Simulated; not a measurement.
# K2ScF6Na, r2SCAN: a self-consistent calculation at fixed positions

Program: an electronic-structure code (development build), plane waves with its own PAW datasets. The cell is a slab in vacuum. It was generated, and needn't be a real material.

## Input

Lengths are in Å, energies in eV and positions fractional. Keys for the starting density, mixing and convergence are left out.

```yaml
crystal:
  lattice:
    - [6.153501, 0.0, 0.0]
    - [3.075539, 5.280572, 0.0]
    - [0.0, 0.0, 20.73595262]
  atoms:
    - { symbol: K, position: [0.387374, 0.345569, 0.46886795] }
    - { symbol: K, position: [0.037682, 0.066728, 0.58640742] }
    - { symbol: Sc, position: [0.012273, 0.056672, 0.40991606] }
    - { symbol: F, position: [0.34743, 0.878236, 0.46079136] }
    - { symbol: F, position: [0.509897, 0.524914, 0.58111256] }
    - { symbol: F, position: [0.061735, 0.52427, 0.59008394] }
    - { symbol: F, position: [0.879307, 0.874867, 0.4588188] }
    - { symbol: F, position: [0.87656, 0.36082, 0.45048619] }
    - { symbol: F, position: [0.532948, 0.060924, 0.58539764] }
    - { symbol: Na, position: [0.751328, 0.706171, 0.51948219] }
kpoints:
  mp_grid: { grid: [4, 4, 1], shift: [0.0, 0.5, 0.0] }
magnetization:
  spin_polarized: false
scf:
  occupations: { method: gaussian, width: 0.0672 }
  lower_state_search: "off"
hamiltonian:
  pseudopotentials: { kind: paw }
  xc: r2scan
efield:
  axis: 3
  dipole_correction: true
basis:
  ecutwfc: 500
```

## Result

- Free energy: -11579.2109 eV per cell, -1157.9211 eV per atom (its zero depends on the PAW datasets)
- Energy extrapolated to zero smearing: -11579.1875 eV per cell
- Valence electrons: 80
- k-points at the start of the run: 8
- Spin: not polarised

Electrons near each atom are the smooth valence density's integral over a sphere (radii in Å: K 1.40, Sc 1.40, F 0.96, Na 1.40). The spheres may overlap, only waves up to 11 Å⁻¹ are summed, and the values aren't ionic charges.

| Atom | Electrons |
|---|---|
| K 1 | 7.80 |
| K 2 | 7.77 |
| Sc 3 | 10.01 |
| F 4 | 6.68 |
| F 5 | 6.56 |
| F 6 | 6.58 |
| F 7 | 6.73 |
| F 8 | 6.76 |
| F 9 | 6.58 |
| Na 10 | 8.50 |

Long-wave Fourier components of the smooth valence density, as its integral over the cell times exp(-iG·r), in electrons:

| h k l | d, Å | Re | Im |
|---|---|---|---|
| 0 0 1 | 20.736 | -72.3 | 3.52 |
| 0 0 2 | 10.368 | 51.9 | -5.10 |
| 0 0 3 | 6.912 | -25.5 | 3.15 |
| 1 0 0 | 5.317 | 8.66 | 3.97 |
| 1 1 0 | 5.316 | 1.89 | -3.73 |
| 0 1 0 | 5.281 | 6.49 | -0.27 |
| 0 0 4 | 5.184 | 0.84 | 2.62 |
| 1 0 1 | 5.151 | -6.53 | -9.30 |
| 1 0 -1 | 5.151 | -7.30 | 0.77 |
| 1 1 1 | 5.150 | -3.80 | -2.00 |
| 1 1 -1 | 5.150 | 2.42 | 8.49 |
| 0 1 1 | 5.117 | -6.40 | -5.87 |
| 0 1 -1 | 5.117 | -4.11 | 4.45 |
| 1 0 2 | 4.731 | 2.10 | 13.6 |

This state isn't known to be the ground state.
